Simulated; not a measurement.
# O6Ba2Co2, LDA: a self-consistent calculation at fixed positions

Program: an electronic-structure code (development build), plane waves with its own PAW datasets. The cell is strained, with displaced atoms. It was generated, and needn't be a real material.

## Input

Lengths are in Å, energies in eV and positions fractional. Keys for the starting density, mixing and convergence are left out.

```yaml
crystal:
  lattice:
    - [2.792938, 4.849597, -0.016244]
    - [-2.835917, 4.874411, -0.027575]
    - [0.00977, -0.021814, 4.848924]
  atoms:
    - { symbol: O, position: [0.862863, 0.794742, 0.169406] }
    - { symbol: O, position: [0.169066, 0.624904, 0.725244] }
    - { symbol: O, position: [0.352111, 0.803742, 0.249436] }
    - { symbol: O, position: [0.146262, 0.142843, 0.692222] }
    - { symbol: O, position: [0.884438, 0.249993, 0.263167] }
    - { symbol: O, position: [0.627477, 0.154848, 0.783783] }
    - { symbol: Ba, position: [0.327628, 0.3746, 0.25839] }
    - { symbol: Ba, position: [0.713744, 0.590474, 0.831386] }
    - { symbol: Co, position: [0.035907, 0.00699, 0.980095] }
    - { symbol: Co, position: [0.998431, 0.990412, 0.499648] }
kpoints:
  mp_grid: { grid: [4, 4, 4], shift: [0.0, 0.0, 0.0] }
magnetization:
  spin_polarized: false
scf:
  occupations: { method: fermi_dirac }
  lower_state_search: "off"
hamiltonian:
  pseudopotentials: { kind: paw }
  xc: lda
basis:
  ecutwfc: 420
```

## Result

- Free energy: -25015.2844 eV per cell, -2501.5284 eV per atom (its zero depends on the PAW datasets)
- Energy extrapolated to zero smearing: -25015.1173 eV per cell
- Valence electrons: 90
- k-points at the start of the run: 36
- Spin: not polarised

Electrons near each atom are the smooth valence density's integral over a sphere (radii in Å: O 0.95, Ba 1.40, Co 1.39). The spheres may overlap, only waves up to 11 Å⁻¹ are summed, and the values aren't ionic charges.

| Atom | Electrons |
|---|---|
| O 1 | 5.52 |
| O 2 | 5.48 |
| O 3 | 5.51 |
| O 4 | 5.65 |
| O 5 | 5.70 |
| O 6 | 5.40 |
| Ba 7 | 7.44 |
| Ba 8 | 7.48 |
| Co 9 | 17.47 |
| Co 10 | 17.89 |

Long-wave Fourier components of the smooth valence density, as its integral over the cell times exp(-iG·r), in electrons:

| h k l | d, Å | Re | Im |
|---|---|---|---|
| 0 1 0 | 4.890 | 25.5 | -0.73 |
| 1 1 0 | 4.862 | 29.8 | -1.42 |
| 1 0 0 | 4.853 | 31.2 | -4.34 |
| 0 0 1 | 4.849 | 3.28 | 1.18 |
| 0 1 -1 | 3.457 | -3.82 | 1.81 |
| 1 1 -1 | 3.449 | -1.60 | -1.77 |
| 1 0 -1 | 3.432 | -1.36 | 2.35 |
| 0 1 1 | 3.429 | 1.81 | 3.31 |
| 1 0 1 | 3.428 | -1.95 | 4.55 |
| 1 1 1 | 3.418 | -3.01 | -3.20 |
| 1 2 0 | 2.820 | 21.5 | -7.02 |
| 1 -1 0 | 2.814 | 21.7 | -0.96 |
| 2 1 0 | 2.798 | 20.8 | -8.37 |
| 1 2 -1 | 2.448 | 3.48 | -3.47 |

This state isn't known to be the ground state.
